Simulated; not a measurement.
# Tb2P2O8, PBE: a self-consistent calculation at fixed positions

Program: an electronic-structure code (development build), plane waves with its own PAW datasets. The cell is a slab in vacuum. It was generated, and needn't be a real material.

## Input

Lengths are in Å, energies in eV and positions fractional. Keys for the starting density, mixing and convergence are left out.

```yaml
crystal:
  lattice:
    - [5.651344, 0.0, 0.0]
    - [-1.539117, -5.483617, 0.0]
    - [0.0, 0.0, 12.126832]
  atoms:
    - { symbol: Tb, position: [0.800579, 0.682356, 0.045872] }
    - { symbol: Tb, position: [0.647876, 0.890213, 0.308464] }
    - { symbol: P, position: [0.425148, 0.092468, 0.139257] }
    - { symbol: P, position: [0.025649, 0.472875, 0.226683] }
    - { symbol: O, position: [0.185094, 0.986175, 0.070174] }
    - { symbol: O, position: [0.86112, 0.648612, 0.230277] }
    - { symbol: O, position: [0.519002, 0.317561, 0.077906] }
    - { symbol: O, position: [0.06087, 0.454708, 0.109672] }
    - { symbol: O, position: [0.281624, 0.579374, 0.275982] }
    - { symbol: O, position: [0.391962, 0.136983, 0.251157] }
    - { symbol: O, position: [0.925092, 0.241448, 0.279187] }
    - { symbol: O, position: [0.587855, 0.915822, 0.130642] }
kpoints:
  mp_grid: { grid: [4, 4, 1], shift: [0.0, 0.5, 0.0] }
magnetization:
  spin_polarized: false
scf:
  occupations: { method: fermi_dirac }
  lower_state_search: "off"
hamiltonian:
  pseudopotentials: { kind: paw }
  xc: pbe
basis:
  ecutwfc: 420
```

## Result

- Free energy: -25935.5854 eV per cell, -2161.2988 eV per atom (its zero depends on the PAW datasets)
- Energy extrapolated to zero smearing: -25934.7318 eV per cell
- Valence electrons: 96
- k-points at the start of the run: 8
- Spin: not polarised

Electrons near each atom are the smooth valence density's integral over a sphere (radii in Å: Tb 1.40, P 1.39, O 0.95). The spheres may overlap, only waves up to 11 Å⁻¹ are summed, and the values aren't ionic charges.

| Atom | Electrons |
|---|---|
| Tb 1 | 16.86 |
| Tb 2 | 16.94 |
| P 3 | 10.95 |
| P 4 | 10.99 |
| O 5 | 5.81 |
| O 6 | 5.94 |
| O 7 | 5.98 |
| O 8 | 5.98 |
| O 9 | 5.86 |
| O 10 | 6.02 |
| O 11 | 6.02 |
| O 12 | 5.96 |

Long-wave Fourier components of the smooth valence density, as its integral over the cell times exp(-iG·r), in electrons:

| h k l | d, Å | Re | Im |
|---|---|---|---|
| 0 0 1 | 12.127 | 32.6 | -67.5 |
| 0 0 2 | 6.063 | -17.1 | -20.6 |
| 0 1 0 | 5.484 | 3.48 | 15.5 |
| 1 0 0 | 5.441 | -3.89 | 19.1 |
| 0 1 1 | 4.997 | 0.99 | 1.14 |
| 0 1 -1 | 4.997 | -13.9 | 11.7 |
| 1 0 1 | 4.964 | 14.8 | 10.8 |
| 1 0 -1 | 4.964 | -6.56 | 0.74 |
| 1 -1 0 | 4.521 | 1.18 | 0.43 |
| 1 -1 1 | 4.236 | 17.4 | -15.8 |
| 1 -1 -1 | 4.236 | -2.59 | -26.8 |
| 0 1 2 | 4.067 | -6.97 | 10.8 |
| 0 1 -2 | 4.067 | -5.86 | -2.56 |
| 1 0 2 | 4.050 | 3.33 | -1.72 |

This state isn't known to be the ground state.
